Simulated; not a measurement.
# RhV, a composed functional: a self-consistent calculation at fixed positions

Program: an electronic-structure code (development build), plane waves with its own PAW datasets. The cell matches entry 1523175 of the Crystallography Open Database, at 0.990 times its volume per atom.

## Input

Lengths are in Å, energies in eV and positions fractional. Keys for the starting density, mixing and convergence are left out.

```yaml
crystal:
  lattice:
    - [2.740026, 0.0, 0.0]
    - [0.0, 2.740026, 0.0]
    - [0.0, 0.0, 3.583264]
  atoms:
    - { symbol: Rh, position: [0.0, 0.0, 0.0] }
    - { symbol: V, position: [0.5, 0.5, 0.5] }
kpoints:
  mp_grid: { grid: [4, 4, 3], shift: [0, 0, 0] }
magnetization:
  spin_polarized: false
scf:
  occupations: { method: fermi_dirac }
hamiltonian:
  pseudopotentials: { kind: paw }
  xc: { exchange: pbesol, correlation: pbesol, exx: { coeff: 0.371 } }
basis:
  ecutwfc: 420
```

## Result

The hybrid ran on the mesh above. Its free energy and density were then corrected to a 7×7×5 mesh, by adding the change that a PBEsol run showed between the two meshes.

- Free energy: -9263.4254 eV per cell, -4631.7127 eV per atom (its zero depends on the PAW datasets)
- Valence electrons: 30
- k-points at the start of the run: 12
- Spin: not polarised

Electrons near each atom are the smooth valence density's integral over a sphere (radii in Å: Rh 1.40, V 1.40). The spheres may overlap, only waves up to 11 Å⁻¹ are summed, and the values aren't ionic charges.

| Atom | Electrons |
|---|---|
| Rh 1 | 16.63 |
| V 2 | 12.36 |

Long-wave Fourier components of the smooth valence density, as its integral over the cell times exp(-iG·r), in electrons:

| h k l | d, Å | Re | Im |
|---|---|---|---|
| 0 0 1 | 3.583 | 2.90 | 0.00 |
| 0 1 0 | 2.740 | 2.23 | 0.00 |
| 1 0 0 | 2.740 | 2.23 | 0.00 |
| 0 1 1 | 2.177 | 13.6 | 0.00 |
| 0 1 -1 | 2.177 | 13.6 | 0.00 |
| 1 0 1 | 2.177 | 13.6 | 0.00 |
| 1 0 -1 | 2.177 | 13.6 | 0.00 |
| 1 1 0 | 1.938 | 11.6 | 0.00 |
| 1 -1 0 | 1.938 | 11.6 | 0.00 |
| 0 0 2 | 1.792 | 10.3 | 0.00 |
| 1 1 1 | 1.704 | 0.47 | 0.00 |
| 1 1 -1 | 1.704 | 0.47 | 0.00 |
| 1 -1 1 | 1.704 | 0.47 | 0.00 |
| 1 -1 -1 | 1.704 | 0.47 | 0.00 |

This state isn't known to be the ground state.
